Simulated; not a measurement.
# MoN, a composed functional: a self-consistent calculation at fixed positions

Program: an electronic-structure code (development build), plane waves with its own PAW datasets. The cell is a crystal's, with a point defect. It was generated, and needn't be a real material.

## Input

Lengths are in Å, energies in eV and positions fractional. Keys for the starting density, mixing and convergence are left out.

```yaml
crystal:
  lattice:
    - [-0.00498, 2.521631, 2.528276]
    - [2.523262, -0.005293, 2.528589]
    - [2.517548, 2.516231, 0.000421]
  atoms:
    - { symbol: Mo, position: [0.002265, 0.096691, 0.025611], spin: 2.0 }
    - { symbol: "N", position: [0.758574, 0.812246, 0.729699] }
kpoints:
  mp_grid: { grid: [6, 6, 6], shift: [0, 0, 0] }
magnetization:
  spin_polarized: true
scf:
  occupations: { method: gaussian, width: 0.0922 }
hamiltonian:
  pseudopotentials: { kind: paw }
  xc: { exchange: pbe, correlation: pbe, exx: { coeff: 0.324 } }
basis:
  ecutwfc: 420
```

## Result

- Free energy: -5340.9221 eV per cell, -2670.4610 eV per atom (its zero depends on the PAW datasets)
- Energy extrapolated to zero smearing: -5340.9219 eV per cell
- Valence electrons: 19
- k-points at the start of the run: 112
- Spin: collinear
- Total spin moment of the cell: about 2.0 μB

Electrons near each atom are the smooth valence density's integral over a sphere (radii in Å: Mo 1.40, N 1.02). The spheres may overlap, only waves up to 11 Å⁻¹ are summed, and the values aren't ionic charges. The spin moments are the program's own, from other spheres that don't overlap.

| Atom | Electrons | Spin moment, μB |
|---|---|---|
| Mo 1 | 12.43 | 1.25 |
| N 2 | 4.86 | -0.09 |

Long-wave Fourier components of the smooth valence density, as the integral over the cell of the density times exp(-iG·r), in electrons:

| h k l | d, Å | Re | Im |
|---|---|---|---|
| 0 1 0 | 2.919 | 7.35 | -1.11 |
| 1 0 0 | 2.919 | 7.56 | 3.24 |
| 1 1 1 | 2.911 | 4.19 | -8.35 |
| 0 0 1 | 2.910 | 6.84 | 2.14 |
| 1 1 0 | 2.528 | 2.49 | -2.41 |
| 0 1 1 | 2.523 | 1.72 | -3.62 |
| 1 0 1 | 2.522 | 3.29 | -1.30 |
| 1 -1 0 | 1.787 | 4.40 | 2.48 |
| 1 2 1 | 1.786 | 1.85 | -4.49 |
| 1 0 -1 | 1.786 | 5.00 | 0.21 |
| 2 1 1 | 1.785 | 3.95 | -3.09 |
| 0 1 -1 | 1.785 | 4.49 | -2.28 |
| 1 1 2 | 1.780 | 3.60 | -3.12 |
| 1 2 0 | 1.525 | 0.07 | -2.88 |

This state isn't known to be the ground state.
